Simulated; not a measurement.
# Sn4Ho4Ni4, r2SCAN: a self-consistent calculation at fixed positions

Program: an electronic-structure code (development build), plane waves with its own PAW datasets. The cell is a known structure type with other elements put in, at an estimated volume. It was generated, and needn't be a real material.

## Input

Lengths are in Å, energies in eV and positions fractional. Keys for the starting density, mixing and convergence are left out.

```yaml
crystal:
  lattice:
    - [7.064667, 0.0, 0.0]
    - [0.0, 4.455711, 0.0]
    - [0.0, 0.0, 7.673222]
  atoms:
    - { symbol: Sn, position: [0.301, 0.25, 0.41] }
    - { symbol: Sn, position: [0.199, 0.75, 0.91] }
    - { symbol: Sn, position: [0.801, 0.25, 0.09] }
    - { symbol: Sn, position: [0.699, 0.75, 0.59] }
    - { symbol: Ho, position: [0.0, 0.25, 0.7] }
    - { symbol: Ho, position: [0.5, 0.75, 0.2] }
    - { symbol: Ho, position: [0.5, 0.25, 0.8] }
    - { symbol: Ho, position: [0.0, 0.75, 0.3] }
    - { symbol: Ni, position: [0.199, 0.25, 0.09] }
    - { symbol: Ni, position: [0.301, 0.75, 0.59] }
    - { symbol: Ni, position: [0.699, 0.25, 0.41] }
    - { symbol: Ni, position: [0.801, 0.75, 0.91] }
kpoints:
  mp_grid: { grid: [3, 4, 3], shift: [0.0, 0.5, 0.5] }
magnetization:
  spin_polarized: false
scf:
  occupations: { method: fermi_dirac }
  lower_state_search: standard
hamiltonian:
  pseudopotentials: { kind: paw }
  xc: r2scan
basis:
  ecutwfc: 500
```

## Result

- Free energy: -92854.9772 eV per cell, -7737.9148 eV per atom (its zero depends on the PAW datasets)
- Energy extrapolated to zero smearing: -92854.1870 eV per cell
- Valence electrons: 212
- k-points at the start of the run: 8
- Spin: not polarised

Electrons near each atom are the smooth valence density's integral over a sphere (radii in Å: Sn 1.40, Ho 1.40, Ni 1.38). The spheres may overlap, only waves up to 11 Å⁻¹ are summed, and the values aren't ionic charges.

| Atom | Electrons |
|---|---|
| Sn 1 | 12.52 |
| Sn 2 | 12.52 |
| Sn 3 | 12.52 |
| Sn 4 | 12.52 |
| Ho 5 | 18.95 |
| Ho 6 | 18.95 |
| Ho 7 | 18.95 |
| Ho 8 | 18.95 |
| Ni 9 | 17.66 |
| Ni 10 | 17.66 |
| Ni 11 | 17.66 |
| Ni 12 | 17.66 |

Long-wave Fourier components of the smooth valence density, as its integral over the cell times exp(-iG·r), in electrons:

| h k l | d, Å | Re | Im |
|---|---|---|---|
| 1 0 1 | 5.197 | 7.70 | 0.00 |
| 1 0 -1 | 5.197 | 7.70 | 0.00 |
| 0 1 1 | 3.853 | 5.97 | 0.00 |
| 0 1 -1 | 3.853 | -5.97 | 0.00 |
| 0 0 2 | 3.837 | -8.17 | 0.00 |
| 2 0 0 | 3.532 | -17.2 | 0.00 |
| 1 1 1 | 3.383 | -17.3 | 0.00 |
| 1 1 -1 | 3.383 | -17.3 | 0.00 |
| 1 -1 1 | 3.383 | 17.3 | 0.00 |
| 1 -1 -1 | 3.383 | 17.3 | 0.00 |
| 1 0 2 | 3.372 | -18.6 | 0.00 |
| 1 0 -2 | 3.372 | 18.6 | 0.00 |
| 2 0 1 | 3.209 | -6.92 | 0.00 |
| 2 0 -1 | 3.209 | 6.92 | 0.00 |

This state isn't known to be the ground state.
